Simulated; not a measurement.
# Ga2Te2Na2, PBE: a self-consistent calculation at fixed positions

Program: an electronic-structure code (development build), plane waves with its own PAW datasets. The cell is a known structure type with other elements put in, at an estimated volume. It was generated, and needn't be a real material.

## Input

Lengths are in Å, energies in eV and positions fractional. Keys for the starting density, mixing and convergence are left out.

```yaml
crystal:
  lattice:
    - [2.02742, 3.511592, 0.0]
    - [-2.02742, 3.511592, 0.0]
    - [0.0, 0.0, 11.882749]
  atoms:
    - { symbol: Ga, position: [0.0, 0.0, 0.35787] }
    - { symbol: Ga, position: [0.0, 0.0, 0.85787] }
    - { symbol: Te, position: [0.33333, 0.33334, 0.4737] }
    - { symbol: Te, position: [0.66667, 0.66666, 0.9737] }
    - { symbol: Na, position: [0.66667, 0.66666, 0.6437] }
    - { symbol: Na, position: [0.33333, 0.33334, 0.1437] }
kpoints:
  mp_grid: { grid: [5, 5, 2], shift: [0.0, 0.0, 0.5] }
magnetization:
  spin_polarized: false
scf:
  occupations: { method: fermi_dirac }
  lower_state_search: "off"
hamiltonian:
  pseudopotentials: { kind: paw }
  xc: pbe
basis:
  ecutwfc: 420
```

## Result

- Free energy: -24501.0816 eV per cell, -4083.5136 eV per atom (its zero depends on the PAW datasets)
- Energy extrapolated to zero smearing: -24501.0800 eV per cell
- Valence electrons: 76
- k-points at the start of the run: 5
- Spin: not polarised

Electrons near each atom are the smooth valence density's integral over a sphere (radii in Å: Ga 1.40, Te 1.40, Na 1.40). The spheres may overlap, only waves up to 11 Å⁻¹ are summed, and the values aren't ionic charges.

| Atom | Electrons |
|---|---|
| Ga 1 | 11.90 |
| Ga 2 | 11.90 |
| Te 3 | 14.25 |
| Te 4 | 14.25 |
| Na 5 | 8.22 |
| Na 6 | 8.22 |

Long-wave Fourier components of the smooth valence density, as its integral over the cell times exp(-iG·r), in electrons:

| h k l | d, Å | Re | Im |
|---|---|---|---|
| 0 0 2 | 5.941 | 17.2 | 15.9 |
| 0 1 0 | 3.512 | 2.01 | 0.00 |
| 1 0 0 | 3.512 | 2.01 | 0.00 |
| 1 1 0 | 3.512 | 2.01 | 0.00 |
| 0 1 1 | 3.368 | -12.3 | 10.3 |
| 0 1 -1 | 3.368 | 12.3 | 10.3 |
| 1 0 1 | 3.368 | -12.3 | 10.3 |
| 1 0 -1 | 3.368 | 12.3 | 10.3 |
| 1 1 1 | 3.368 | 12.3 | -10.3 |
| 1 1 -1 | 3.368 | -12.3 | -10.3 |
| 0 1 2 | 3.023 | -11.5 | 21.2 |
| 0 1 -2 | 3.023 | -11.5 | -21.2 |
| 1 0 2 | 3.023 | -11.5 | 21.2 |
| 1 0 -2 | 3.023 | -11.5 | -21.2 |

This state isn't known to be the ground state.
